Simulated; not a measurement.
# IrO3Sr, PBE +U: a self-consistent calculation at fixed positions

Program: an electronic-structure code (development build), plane waves with its own PAW datasets. The cell is a known structure type with other elements put in, at an estimated volume. It was generated, and needn't be a real material.

## Input

Lengths are in Å, energies in eV and positions fractional. Keys for the starting density, mixing and convergence are left out.

```yaml
crystal:
  lattice:
    - [4.04510587, 0.0, 0.0]
    - [0.0, 4.04510587, 0.0]
    - [0.0, 0.0, 4.04510587]
  atoms:
    - { symbol: Ir, position: [0.0, 0.0, 0.0], spin: 5.0 }
    - { symbol: O, position: [0.5, 0.0, 0.0] }
    - { symbol: O, position: [0.0, 0.5, 0.0] }
    - { symbol: O, position: [0.0, 0.0, 0.5] }
    - { symbol: Sr, position: [0.5, 0.5, 0.5] }
kpoints:
  mp_grid: { grid: [5, 5, 5], shift: [0.5, 0.5, 0.5] }
magnetization:
  spin_polarized: true
scf:
  occupations: { method: fermi_dirac }
hamiltonian:
  pseudopotentials: { kind: paw }
  xc: pbe
  hubbard:
    projectors: all-electron-ortho-atomic
    sites: [{ species: Ir, l: d, u_eff: 2.78 }]
basis:
  ecutwfc: 420
```

## Result

- Free energy: -17179.7827 eV per cell, -3435.9565 eV per atom (its zero depends on the PAW datasets)
- Energy extrapolated to zero smearing: -17179.7368 eV per cell
- Valence electrons: 45
- k-points at the start of the run: 10
- Spin: collinear
- Total spin moment of the cell: about 0.8 μB

Electrons near each atom are the smooth valence density's integral over a sphere (radii in Å: Ir 1.40, O 0.95, Sr 1.40). The spheres may overlap, only waves up to 11 Å⁻¹ are summed, and the values aren't ionic charges. The spin moments are the program's own, from other spheres that don't overlap.

| Atom | Electrons | Spin moment, μB |
|---|---|---|
| Ir 1 | 16.29 | 0.31 |
| O 2 | 5.69 | 0.10 |
| O 3 | 5.69 | 0.10 |
| O 4 | 5.69 | 0.10 |
| Sr 5 | 7.98 | 0.00 |

Eigenvalues of the Hubbard occupation matrices (spin up; spin down):

- Ir 1 5d: 0.40 0.40 0.98 0.98 0.98; 0.40 0.40 0.86 0.86 0.86

Long-wave Fourier components of the smooth valence density, as the integral over the cell of the density times exp(-iG·r), in electrons:

| h k l | d, Å | Re | Im |
|---|---|---|---|
| 0 0 1 | 4.045 | 11.2 | 0.00 |
| 0 1 0 | 4.045 | 11.2 | 0.00 |
| 1 0 0 | 4.045 | 11.2 | 0.00 |
| 0 1 1 | 2.860 | 9.30 | 0.00 |
| 0 1 -1 | 2.860 | 9.30 | 0.00 |
| 1 0 1 | 2.860 | 9.30 | 0.00 |
| 1 0 -1 | 2.860 | 9.30 | 0.00 |
| 1 1 0 | 2.860 | 9.30 | 0.00 |
| 1 -1 0 | 2.860 | 9.30 | 0.00 |
| 1 1 1 | 2.335 | -6.77 | 0.00 |
| 1 1 -1 | 2.335 | -6.77 | 0.00 |
| 1 -1 1 | 2.335 | -6.77 | 0.00 |
| 1 -1 -1 | 2.335 | -6.77 | 0.00 |
| 0 0 2 | 2.023 | 17.2 | 0.00 |

This state isn't known to be the ground state.
